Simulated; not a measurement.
# Au2Si2Ce, PBE: a self-consistent calculation at fixed positions

Program: an electronic-structure code (development build), plane waves with its own PAW datasets. The cell is strained, with displaced atoms. It was generated, and needn't be a real material.

## Input

Lengths are in Å, energies in eV and positions fractional. Keys for the starting density, mixing and convergence are left out.

```yaml
crystal:
  lattice:
    - [0.000223, 4.489212, 0.084056]
    - [4.172255, 0.000223, -0.103508]
    - [2.208744, 2.145234, -4.814986]
  atoms:
    - { symbol: Au, position: [0.745432, 0.264845, 0.516681] }
    - { symbol: Au, position: [0.244459, 0.790173, 0.469047] }
    - { symbol: Si, position: [0.372728, 0.430966, 0.202329] }
    - { symbol: Si, position: [0.602415, 0.624561, 0.775706] }
    - { symbol: Ce, position: [0.954188, 0.987995, 0.0529] }
kpoints:
  mp_grid: { grid: [4, 5, 4], shift: [0.5, 0.5, 0.5] }
magnetization:
  spin_polarized: false
scf:
  occupations: { method: fermi_dirac, width: 0.0465 }
  lower_state_search: "off"
hamiltonian:
  pseudopotentials: { kind: paw }
  xc: pbe
basis:
  ecutwfc: 420
```

## Result

- Free energy: -34147.6680 eV per cell, -6829.5336 eV per atom (its zero depends on the PAW datasets)
- Energy extrapolated to zero smearing: -34147.6513 eV per cell
- Valence electrons: 58
- k-points at the start of the run: 40
- Spin: not polarised

Electrons near each atom are the smooth valence density's integral over a sphere (radii in Å: Au 1.40, Si 1.40, Ce 1.40). The spheres may overlap, only waves up to 11 Å⁻¹ are summed, and the values aren't ionic charges.

| Atom | Electrons |
|---|---|
| Au 1 | 18.13 |
| Au 2 | 18.12 |
| Si 3 | 3.91 |
| Si 4 | 3.88 |
| Ce 5 | 9.39 |

Long-wave Fourier components of the smooth valence density, as the integral over the cell of the density times exp(-iG·r), in electrons:

| h k l | d, Å | Re | Im |
|---|---|---|---|
| 0 0 1 | 4.798 | -21.9 | -3.94 |
| 1 0 0 | 4.127 | 3.63 | 1.77 |
| 1 0 1 | 4.004 | -0.82 | -1.13 |
| 0 1 1 | 3.895 | 5.46 | -1.62 |
| 0 1 0 | 3.755 | 5.51 | 0.63 |
| 1 1 1 | 3.056 | -16.7 | 2.38 |
| 1 -1 0 | 3.051 | -16.4 | -3.27 |
| 1 0 -1 | 2.655 | 6.55 | 2.08 |
| 1 -1 -1 | 2.652 | 23.7 | 5.19 |
| 0 1 2 | 2.602 | -1.08 | -1.59 |
| 1 1 2 | 2.590 | 23.2 | -1.99 |
| 1 1 0 | 2.566 | 23.1 | -1.67 |
| 1 0 2 | 2.557 | 9.28 | -0.44 |
| 1 -1 1 | 2.504 | 21.7 | 4.43 |

This state isn't known to be the ground state. Spin polarisation was switched off, and a magnetic state may lie much lower.
